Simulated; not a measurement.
# Cu2O4Cr2, r2SCAN +U: a self-consistent calculation at fixed positions

Program: an electronic-structure code (development build), plane waves with its own PAW datasets. The cell matches entry 8104066 of the Crystallography Open Database, at 1.009 times its volume per atom.

## Input

Lengths are in Å, energies in eV and positions fractional. Keys for the starting density, mixing and convergence are left out.

```yaml
crystal:
  lattice:
    - [2.98192631, 1.72162268, 11.43268981]
    - [-1.49096315, 0.86081134, 5.71634491]
    - [0.0, -1.72161266, 5.71634491]
  atoms:
    - { symbol: Cu, position: [0.0, 0.0, 0.0], spin: 1.0 }
    - { symbol: Cu, position: [0.5, 0.0, 0.0], spin: -1.0 }
    - { symbol: O, position: [0.05396, 0.10792, 0.10792], spin: 0.0 }
    - { symbol: O, position: [0.55396, 0.10792, 0.10792], spin: 0.0 }
    - { symbol: O, position: [0.44604, 0.89208, 0.89208], spin: 0.0 }
    - { symbol: O, position: [0.94604, 0.89208, 0.89208], spin: 0.0 }
    - { symbol: Cr, position: [0.25, 0.5, 0.5], spin: 3.0 }
    - { symbol: Cr, position: [0.75, 0.5, 0.5], spin: -3.0 }
kpoints:
  mp_grid: { grid: [4, 7, 7], shift: [0.5, 0.0, 0.0] }
magnetization:
  spin_polarized: true
scf:
  occupations: { method: fermi_dirac, width: 0.044 }
hamiltonian:
  pseudopotentials: { kind: paw }
  xc: r2scan
  hubbard:
    projectors: atomic
    sites:
      - { species: Cr, l: d, u_eff: 1.54 }
      - { species: Cu, l: d, u_eff: 1.39 }
basis:
  ecutwfc: 500
```

## Result

- Free energy: -22303.3261 eV per cell, -2787.9158 eV per atom (its zero depends on the PAW datasets)
- Energy extrapolated to zero smearing: -22303.3261 eV per cell
- Valence electrons: 90
- k-points at the start of the run: 56
- Spin: collinear
- Total spin moment of the cell: about 0.0 μB

Electrons near each atom are the smooth valence density's integral over a sphere (radii in Å: Cu 1.40, O 0.95, Cr 1.40). The spheres may overlap, only waves up to 11 Å⁻¹ are summed, and the values aren't ionic charges. The spin moments are the program's own, from other spheres that don't overlap.

| Atom | Electrons | Spin moment, μB |
|---|---|---|
| Cu 1 | 18.92 | 0.00 |
| Cu 2 | 18.92 | 0.00 |
| O 3 | 5.81 | 0.00 |
| O 4 | 5.81 | 0.00 |
| O 5 | 5.81 | 0.00 |
| O 6 | 5.81 | 0.00 |
| Cr 7 | 14.00 | 2.46 |
| Cr 8 | 14.00 | -2.46 |

Long-wave Fourier components of the smooth valence density, as its integral over the cell times exp(-iG·r), in electrons:

| h k l | d, Å | Re | Im |
|---|---|---|---|
| 2 1 1 | 5.716 | 0.59 | 0.00 |
| 4 2 2 | 2.858 | 36.1 | 0.00 |
| 2 0 0 | 2.554 | 22.6 | 0.00 |
| 0 0 1 | 2.554 | 22.7 | 0.00 |
| 0 1 0 | 2.554 | 22.7 | 0.00 |
| 2 1 0 | 2.473 | 45.8 | 0.00 |
| 2 0 1 | 2.473 | 45.8 | 0.00 |
| 0 1 1 | 2.473 | 45.8 | 0.00 |
| 4 1 1 | 2.212 | 26.8 | 0.00 |
| 2 1 2 | 2.212 | 26.8 | 0.00 |
| 2 2 1 | 2.212 | 26.8 | 0.00 |
| 4 2 1 | 2.063 | -2.56 | 0.00 |
| 4 1 2 | 2.063 | -2.56 | 0.00 |
| 2 2 2 | 2.063 | -2.55 | 0.00 |

This state isn't known to be the ground state.
